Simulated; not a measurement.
# OsO2H, r2SCAN: a self-consistent calculation at fixed positions

Program: an electronic-structure code (development build), plane waves with its own PAW datasets. The system is an isolated atom, molecule or cluster in a periodic box.

## Input

Lengths are in Å, energies in eV and positions fractional. Keys for the starting density, mixing and convergence are left out.

```yaml
crystal:
  lattice:
    - [15.671412, 0.0, 0.0]
    - [0.0, 15.671412, 0.0]
    - [0.0, 0.0, 15.671412]
  atoms:
    - { symbol: Os, position: [0.5, 0.5, 0.5], spin: 2 }
    - { symbol: O, position: [0.5, 0.5, 0.624155325] }
    - { symbol: H, position: [0.5, 0.556153204, 0.650317613] }
    - { symbol: O, position: [0.5, 0.5, 0.379018819] }
kpoints:
  mp_grid: { grid: [1, 1, 1], shift: [0.0, 0.0, 0.0] }
magnetization:
  spin_polarized: true
scf:
  occupations: { method: fermi_dirac }
hamiltonian:
  pseudopotentials: { kind: paw }
  xc: r2scan
total_charge: -1
basis:
  ecutwfc: 500
```

## Result

- Free energy: -12546.9170 eV per cell, -3136.7293 eV per atom (its zero depends on the PAW datasets)
- Energy extrapolated to zero smearing: -12546.9167 eV per cell
- Valence electrons: 30
- k-points at the start of the run: 1
- Spin: collinear
- Total spin moment of the cell: about 0.0 μB

Electrons near each atom are the smooth valence density's integral over a sphere (radii in Å: Os 1.40, O 0.95, H 0.66). The spheres may overlap, only waves up to 11 Å⁻¹ are summed, and the values aren't ionic charges. The spin moments are the program's own, from other spheres that don't overlap.

| Atom | Electrons | Spin moment, μB |
|---|---|---|
| Os 1 | 14.71 | -0.01 |
| O 2 | 5.85 | 0.00 |
| H 3 | 1.04 | 0.00 |
| O 4 | 5.52 | 0.01 |

Long-wave Fourier components of the smooth valence density, as its integral over the cell times exp(-iG·r), in electrons:

| h k l | d, Å | Re | Im |
|---|---|---|---|
| 0 0 1 | 15.671 | -25.4 | 0.67 |
| 0 1 0 | 15.671 | -29.3 | 0.26 |
| 1 0 0 | 15.671 | -29.3 | 0.00 |
| 0 1 1 | 11.081 | 24.6 | -0.81 |
| 0 1 -1 | 11.081 | 25.0 | 0.46 |
| 1 0 1 | 11.081 | 24.8 | -0.66 |
| 1 0 -1 | 11.081 | 24.8 | 0.66 |
| 1 1 0 | 11.081 | 28.6 | -0.26 |
| 1 -1 0 | 11.081 | 28.6 | 0.26 |
| 1 1 1 | 9.048 | -24.1 | 0.79 |
| 1 1 -1 | 9.048 | -24.4 | -0.46 |
| 1 -1 1 | 9.048 | -24.4 | 0.46 |
| 1 -1 -1 | 9.048 | -24.1 | -0.79 |
| 0 0 2 | 7.836 | 14.8 | -0.67 |

This state isn't known to be the ground state.
